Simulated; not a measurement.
# Mn2As2Zn, r2SCAN with spin-orbit coupling: a self-consistent calculation at fixed positions

Program: an electronic-structure code (development build), plane waves with its own PAW datasets. The cell matches entry 1536588 of the Crystallography Open Database, at 1.006 times its volume per atom.

## Input

Lengths are in Å, energies in eV and positions fractional. Keys for the starting density, mixing and convergence are left out.

```yaml
crystal:
  lattice:
    - [4.107652, 0.0, 0.0]
    - [-2.053826, 3.557333, 0.0]
    - [0.0, 0.0, 6.585871]
  atoms:
    - { symbol: Mn, position: [0.3333, 0.6667, 0.36944], spin: 4.5, spin_axis: [0.0, 0.0, 1.0] }
    - { symbol: Mn, position: [0.6667, 0.3333, 0.63056], spin: -4.5, spin_axis: [0.0, 0.0, 1.0] }
    - { symbol: As, position: [0.3333, 0.6667, 0.76793] }
    - { symbol: As, position: [0.6667, 0.3333, 0.23207] }
    - { symbol: Zn, position: [0.0, 0.0, 0.0] }
kpoints:
  mp_grid: { grid: [5, 5, 3], shift: [0.0, 0.0, 0.5] }
magnetization:
  noncollinear: true
  spin_orbit: true
scf:
  occupations: { method: fermi_dirac }
hamiltonian:
  pseudopotentials: { kind: paw_fr }
  xc: r2scan
basis:
  ecutwfc: 500
```

## Result

- Free energy: -20853.3846 eV per cell, -4170.6769 eV per atom (its zero depends on the PAW datasets)
- Energy extrapolated to zero smearing: -20853.3609 eV per cell
- Valence electrons: 72
- k-points at the start of the run: 40
- Spin: spinor wavefunctions
- Total spin moment of the cell: about (0.0, 0.0, 0.0) μB

Electrons near each atom are the smooth valence density's integral over a sphere (radii in Å: Mn 1.40, As 1.40, Zn 1.40). The spheres may overlap, only waves up to 11 Å⁻¹ are summed, and the values aren't ionic charges. The spin moments are the program's own, under a smooth weight round each atom that overlaps its neighbours', so an atom can show some of a neighbour's spin and they needn't add up to the total.

| Atom | Electrons | Spin moment (x, y, z), μB |
|---|---|---|
| Mn 1 | 14.14 | 0.00, 0.00, 3.84 |
| Mn 2 | 14.14 | 0.00, 0.00, -3.84 |
| As 3 | 14.25 | 0.00, 0.00, -0.05 |
| As 4 | 14.25 | 0.00, 0.00, 0.05 |
| Zn 5 | 10.92 | 0.00, 0.00, 0.00 |

Long-wave Fourier components of the smooth valence density, as its integral over the cell times exp(-iG·r), in electrons:

| h k l | d, Å | Re | Im |
|---|---|---|---|
| 0 0 1 | 6.586 | -4.64 | 0.00 |
| 1 0 0 | 3.557 | -13.4 | 0.00 |
| 0 1 0 | 3.557 | -13.4 | 0.00 |
| 1 -1 0 | 3.557 | -13.4 | 0.00 |
| 0 0 2 | 3.293 | -13.5 | 0.00 |
| 0 1 1 | 3.130 | 10.1 | 0.00 |
| 0 1 -1 | 3.130 | 19.2 | 0.00 |
| 1 0 1 | 3.130 | 19.2 | 0.00 |
| 1 0 -1 | 3.130 | 10.1 | 0.00 |
| 1 -1 1 | 3.130 | 10.2 | 0.00 |
| 1 -1 -1 | 3.130 | 19.2 | 0.00 |
| 1 0 2 | 2.417 | 34.9 | 0.00 |
| 1 0 -2 | 2.417 | -2.37 | 0.00 |
| 0 1 2 | 2.417 | -2.37 | 0.00 |

This state isn't known to be the ground state.
